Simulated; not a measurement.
# Au7Sc2Si2, PBE: a self-consistent calculation at fixed positions

Program: an electronic-structure code (development build), plane waves with its own PAW datasets. The cell is a known structure type with other elements put in, at an estimated volume. It was generated, and needn't be a real material.

## Input

Lengths are in Å, energies in eV and positions fractional. Keys for the starting density, mixing and convergence are left out.

```yaml
crystal:
  lattice:
    - [3.765852, 4.921145, 0.0]
    - [3.765852, -4.921145, 0.0]
    - [1.19861, 0.0, -5.288511]
  atoms:
    - { symbol: Au, position: [0.3934, 0.0782, 0.7863] }
    - { symbol: Au, position: [0.9218, 0.6066, 0.2137] }
    - { symbol: Au, position: [0.6066, 0.9218, 0.2137] }
    - { symbol: Au, position: [0.0782, 0.3934, 0.7863] }
    - { symbol: Au, position: [0.0, 0.0, 0.5] }
    - { symbol: Au, position: [0.3934, 0.3934, 0.2792] }
    - { symbol: Au, position: [0.6066, 0.6066, 0.7208] }
    - { symbol: Sc, position: [0.30944, 0.69056, 0.0] }
    - { symbol: Sc, position: [0.69056, 0.30944, 0.0] }
    - { symbol: Si, position: [0.22379, 0.22379, 0.59156] }
    - { symbol: Si, position: [0.77621, 0.77621, 0.40844] }
kpoints:
  mp_grid: { grid: [3, 3, 4], shift: [0.0, 0.0, 0.0] }
magnetization:
  spin_polarized: false
scf:
  occupations: { method: methfessel_paxton, width: 0.0868 }
  lower_state_search: "off"
hamiltonian:
  pseudopotentials: { kind: paw }
  xc: pbe
basis:
  ecutwfc: 420
```

## Result

- Free energy: -97562.6923 eV per cell, -8869.3357 eV per atom (its zero depends on the PAW datasets)
- Energy extrapolated to zero smearing: -97562.6909 eV per cell
- Valence electrons: 163
- k-points at the start of the run: 14
- Spin: not polarised

Electrons near each atom are the smooth valence density's integral over a sphere (radii in Å: Au 1.40, Sc 1.40, Si 1.40). The spheres may overlap, only waves up to 11 Å⁻¹ are summed, and the values aren't ionic charges.

| Atom | Electrons |
|---|---|
| Au 1 | 18.45 |
| Au 2 | 18.45 |
| Au 3 | 18.45 |
| Au 4 | 18.45 |
| Au 5 | 18.77 |
| Au 6 | 18.52 |
| Au 7 | 18.52 |
| Sc 8 | 10.48 |
| Sc 9 | 10.48 |
| Si 10 | 9.37 |
| Si 11 | 9.37 |

Long-wave Fourier components of the smooth valence density, as its integral over the cell times exp(-iG·r), in electrons:

| h k l | d, Å | Re | Im |
|---|---|---|---|
| 0 1 0 | 5.887 | -11.9 | 0.00 |
| 1 0 0 | 5.887 | -11.9 | 0.00 |
| 0 0 1 | 5.288 | 5.95 | 0.00 |
| 1 -1 0 | 4.921 | 14.5 | 0.00 |
| 0 1 1 | 4.334 | -0.67 | 0.00 |
| 1 0 1 | 4.334 | -0.67 | 0.00 |
| 1 1 0 | 3.673 | -22.4 | 0.00 |
| 0 1 -1 | 3.628 | -28.9 | 0.00 |
| 1 0 -1 | 3.628 | -28.9 | 0.00 |
| 1 -1 1 | 3.603 | -36.6 | 0.00 |
| 1 -1 -1 | 3.603 | -36.6 | 0.00 |
| 1 1 1 | 3.388 | 25.1 | 0.00 |
| 1 -2 0 | 2.996 | 1.12 | 0.00 |
| 2 -1 0 | 2.996 | 1.12 | 0.00 |

This state isn't known to be the ground state.
